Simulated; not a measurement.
# Sn2Ca6H4, r2SCAN: a self-consistent calculation at fixed positions

Program: an electronic-structure code (development build), plane waves with its own PAW datasets. The cell is strained, with displaced atoms. It was generated, and needn't be a real material.

## Input

Lengths are in Å, energies in eV and positions fractional. Keys for the starting density, mixing and convergence are left out.

```yaml
crystal:
  lattice:
    - [4.639865, 5.918567, -0.145013]
    - [4.554318, -5.851865, -0.107413]
    - [0.14862, 0.017261, -5.399059]
  atoms:
    - { symbol: Sn, position: [0.680955, 0.323619, 0.766374] }
    - { symbol: Sn, position: [0.299204, 0.678169, 0.229019] }
    - { symbol: Ca, position: [0.116598, 0.863262, 0.77856] }
    - { symbol: Ca, position: [0.882011, 0.093611, 0.27161] }
    - { symbol: Ca, position: [0.590482, 0.800828, 0.776547] }
    - { symbol: Ca, position: [0.436414, 0.203431, 0.27372] }
    - { symbol: Ca, position: [0.841956, 0.593481, 0.244163] }
    - { symbol: Ca, position: [0.174248, 0.398079, 0.754323] }
    - { symbol: H, position: [0.144629, 0.162659, 0.989691] }
    - { symbol: H, position: [0.866524, 0.864853, 0.480704] }
    - { symbol: H, position: [0.846989, 0.843492, 0.989031] }
    - { symbol: H, position: [0.127484, 0.159744, 0.475328] }
kpoints:
  mp_grid: { grid: [3, 3, 4], shift: [0.5, 0.5, 0.0] }
magnetization:
  spin_polarized: false
scf:
  occupations: { method: fermi_dirac }
  lower_state_search: "off"
hamiltonian:
  pseudopotentials: { kind: paw }
  xc: r2scan
basis:
  ecutwfc: 500
```

## Result

- Free energy: -23078.8335 eV per cell, -1923.2361 eV per atom (its zero depends on the PAW datasets)
- Energy extrapolated to zero smearing: -23078.8294 eV per cell
- Valence electrons: 92
- k-points at the start of the run: 19
- Spin: not polarised

Electrons near each atom are the smooth valence density's integral over a sphere (radii in Å: Sn 1.40, Ca 1.40, H 0.66). The spheres may overlap, only waves up to 11 Å⁻¹ are summed, and the values aren't ionic charges.

| Atom | Electrons |
|---|---|
| Sn 1 | 12.24 |
| Sn 2 | 12.26 |
| Ca 3 | 8.35 |
| Ca 4 | 8.44 |
| Ca 5 | 8.34 |
| Ca 6 | 8.32 |
| Ca 7 | 8.37 |
| Ca 8 | 8.38 |
| H 9 | 0.67 |
| H 10 | 0.69 |
| H 11 | 0.69 |
| H 12 | 0.66 |

Long-wave Fourier components of the smooth valence density, as its integral over the cell times exp(-iG·r), in electrons:

| h k l | d, Å | Re | Im |
|---|---|---|---|
| 1 0 0 | 7.291 | -0.37 | 0.37 |
| 0 1 0 | 7.190 | -5.03 | 1.23 |
| 1 -1 0 | 5.885 | -6.29 | -1.36 |
| 0 0 1 | 5.393 | 3.77 | -0.20 |
| 1 1 0 | 4.591 | 11.7 | 4.63 |
| 1 0 1 | 4.437 | -5.26 | -2.21 |
| 0 1 1 | 4.398 | 3.16 | 2.89 |
| 1 0 -1 | 4.241 | 3.82 | 0.63 |
| 0 1 -1 | 4.235 | -6.00 | 5.10 |
| 1 -1 1 | 3.987 | -0.27 | 1.03 |
| 1 -1 -1 | 3.964 | -3.03 | -1.16 |
| 2 0 0 | 3.645 | -12.5 | -2.37 |
| 2 -1 0 | 3.626 | 16.5 | 3.25 |
| 0 2 0 | 3.595 | -17.5 | 1.12 |

This state isn't known to be the ground state.
